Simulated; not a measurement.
# Cu2Rh4Se8, LDA: a self-consistent calculation at fixed positions

Program: an electronic-structure code (development build), plane waves with its own PAW datasets. The cell is a known structure type with other elements put in, then strained and with its atoms displaced. It was generated, and needn't be a real material.

## Input

Lengths are in Å, energies in eV and positions fractional. Keys for the starting density, mixing and convergence are left out.

```yaml
crystal:
  lattice:
    - [0.021816, 5.076254, 5.072327]
    - [5.14697, 0.021255, 5.072888]
    - [5.133829, 5.063674, 0.034396]
  atoms:
    - { symbol: Cu, position: [0.013351, 0.990855, 0.019429] }
    - { symbol: Cu, position: [0.222395, 0.23805, 0.277101] }
    - { symbol: Rh, position: [0.642275, 0.632333, 0.60134] }
    - { symbol: Rh, position: [0.103498, 0.651444, 0.630913] }
    - { symbol: Rh, position: [0.626643, 0.59813, 0.127377] }
    - { symbol: Rh, position: [0.588958, 0.130466, 0.667135] }
    - { symbol: Se, position: [0.405571, 0.360172, 0.358053] }
    - { symbol: Se, position: [0.373725, 0.905009, 0.862185] }
    - { symbol: Se, position: [0.379859, 0.393142, 0.852624] }
    - { symbol: Se, position: [0.931353, 0.368257, 0.857741] }
    - { symbol: Se, position: [0.842047, 0.388626, 0.389494] }
    - { symbol: Se, position: [0.853303, 0.888432, 0.863476] }
    - { symbol: Se, position: [0.387337, 0.874571, 0.376613] }
    - { symbol: Se, position: [0.886006, 0.835316, 0.442913] }
kpoints:
  mp_grid: { grid: [3, 3, 3], shift: [0.0, 0.0, 0.0] }
magnetization:
  spin_polarized: false
scf:
  occupations: { method: fermi_dirac, width: 0.0688 }
  lower_state_search: "off"
hamiltonian:
  pseudopotentials: { kind: paw }
  xc: lda
basis:
  ecutwfc: 420
```

## Result

- Free energy: -81293.8969 eV per cell, -5806.7069 eV per atom (its zero depends on the PAW datasets)
- Energy extrapolated to zero smearing: -81293.8328 eV per cell
- Valence electrons: 234
- k-points at the start of the run: 14
- Spin: not polarised

Electrons near each atom are the smooth valence density's integral over a sphere (radii in Å: Cu 1.40, Rh 1.40, Se 1.40). The spheres may overlap, only waves up to 11 Å⁻¹ are summed, and the values aren't ionic charges.

| Atom | Electrons |
|---|---|
| Cu 1 | 18.99 |
| Cu 2 | 19.05 |
| Rh 3 | 16.48 |
| Rh 4 | 16.88 |
| Rh 5 | 16.36 |
| Rh 6 | 16.70 |
| Se 7 | 15.17 |
| Se 8 | 15.40 |
| Se 9 | 15.23 |
| Se 10 | 15.20 |
| Se 11 | 15.29 |
| Se 12 | 15.22 |
| Se 13 | 15.24 |
| Se 14 | 15.72 |

Long-wave Fourier components of the smooth valence density, as its integral over the cell times exp(-iG·r), in electrons:

| h k l | d, Å | Re | Im |
|---|---|---|---|
| 1 1 1 | 5.897 | -11.4 | -11.7 |
| 0 1 0 | 5.864 | -2.64 | 4.41 |
| 1 0 0 | 5.864 | -2.96 | 3.80 |
| 0 0 1 | 5.844 | -12.0 | 11.5 |
| 0 1 1 | 5.129 | 1.87 | -0.11 |
| 1 0 1 | 5.059 | -0.74 | -2.53 |
| 1 1 0 | 5.055 | -7.55 | -4.05 |
| 1 2 1 | 3.613 | 29.8 | -0.42 |
| 1 1 2 | 3.605 | 32.9 | -15.4 |
| 1 -1 0 | 3.599 | 32.0 | -14.2 |
| 1 0 -1 | 3.588 | 28.2 | -7.40 |
| 2 1 1 | 3.588 | 28.6 | -10.7 |
| 0 1 -1 | 3.564 | 33.0 | -11.4 |
| 1 2 2 | 3.094 | 28.4 | -26.6 |

This state isn't known to be the ground state.
